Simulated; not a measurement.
# C6NaMnCs2, r2SCAN: a self-consistent calculation at fixed positions

Program: an electronic-structure code (development build), plane waves with its own PAW datasets. The cell is a known structure type with other elements put in, at an estimated volume. It was generated, and needn't be a real material.

## Input

Lengths are in Å, energies in eV and positions fractional. Keys for the starting density, mixing and convergence are left out.

```yaml
crystal:
  lattice:
    - [0.0, 4.186834, 4.186834]
    - [4.186834, 0.0, 4.186834]
    - [4.186834, 4.186834, 0.0]
  atoms:
    - { symbol: C, position: [0.785, 0.215, 0.215] }
    - { symbol: C, position: [0.215, 0.785, 0.215] }
    - { symbol: C, position: [0.215, 0.785, 0.785] }
    - { symbol: C, position: [0.785, 0.215, 0.785] }
    - { symbol: C, position: [0.215, 0.215, 0.785] }
    - { symbol: C, position: [0.785, 0.785, 0.215] }
    - { symbol: Na, position: [0.5, 0.5, 0.5] }
    - { symbol: Mn, position: [0.0, 0.0, 0.0] }
    - { symbol: Cs, position: [0.25, 0.25, 0.25] }
    - { symbol: Cs, position: [0.75, 0.75, 0.75] }
kpoints:
  mp_grid: { grid: [4, 4, 4], shift: [0.0, 0.0, 0.0] }
magnetization:
  spin_polarized: false
scf:
  occupations: { method: fermi_dirac }
  lower_state_search: "off"
hamiltonian:
  pseudopotentials: { kind: paw }
  xc: r2scan
basis:
  ecutwfc: 500
```

## Result

- Free energy: -18250.9143 eV per cell, -1825.0914 eV per atom (its zero depends on the PAW datasets)
- Energy extrapolated to zero smearing: -18250.8319 eV per cell
- Valence electrons: 66
- k-points at the start of the run: 8
- Spin: not polarised

Electrons near each atom are the smooth valence density's integral over a sphere (radii in Å: C 1.06, Na 1.40, Mn 1.40, Cs 1.40). The spheres may overlap, only waves up to 11 Å⁻¹ are summed, and the values aren't ionic charges.

| Atom | Electrons |
|---|---|
| C 1 | 3.46 |
| C 2 | 3.46 |
| C 3 | 3.46 |
| C 4 | 3.46 |
| C 5 | 3.46 |
| C 6 | 3.46 |
| Na 7 | 8.69 |
| Mn 8 | 17.34 |
| Cs 9 | 6.78 |
| Cs 10 | 6.78 |

Long-wave Fourier components of the smooth valence density, as its integral over the cell times exp(-iG·r), in electrons:

| h k l | d, Å | Re | Im |
|---|---|---|---|
| 0 0 1 | 4.835 | 9.07 | 0.00 |
| 0 1 0 | 4.835 | 9.07 | 0.00 |
| 1 0 0 | 4.835 | 9.07 | 0.00 |
| 1 1 1 | 4.835 | 9.07 | 0.00 |
| 0 1 1 | 4.187 | 16.4 | 0.00 |
| 1 0 1 | 4.187 | 16.4 | 0.00 |
| 1 1 0 | 4.187 | 16.4 | 0.00 |
| 0 1 -1 | 2.961 | 19.1 | 0.00 |
| 1 0 -1 | 2.961 | 19.1 | 0.00 |
| 1 1 2 | 2.961 | 19.1 | 0.00 |
| 1 2 1 | 2.961 | 19.1 | 0.00 |
| 1 -1 0 | 2.961 | 19.1 | 0.00 |
| 2 1 1 | 2.961 | 19.1 | 0.00 |
| 0 1 2 | 2.525 | 2.43 | 0.00 |

This state isn't known to be the ground state.
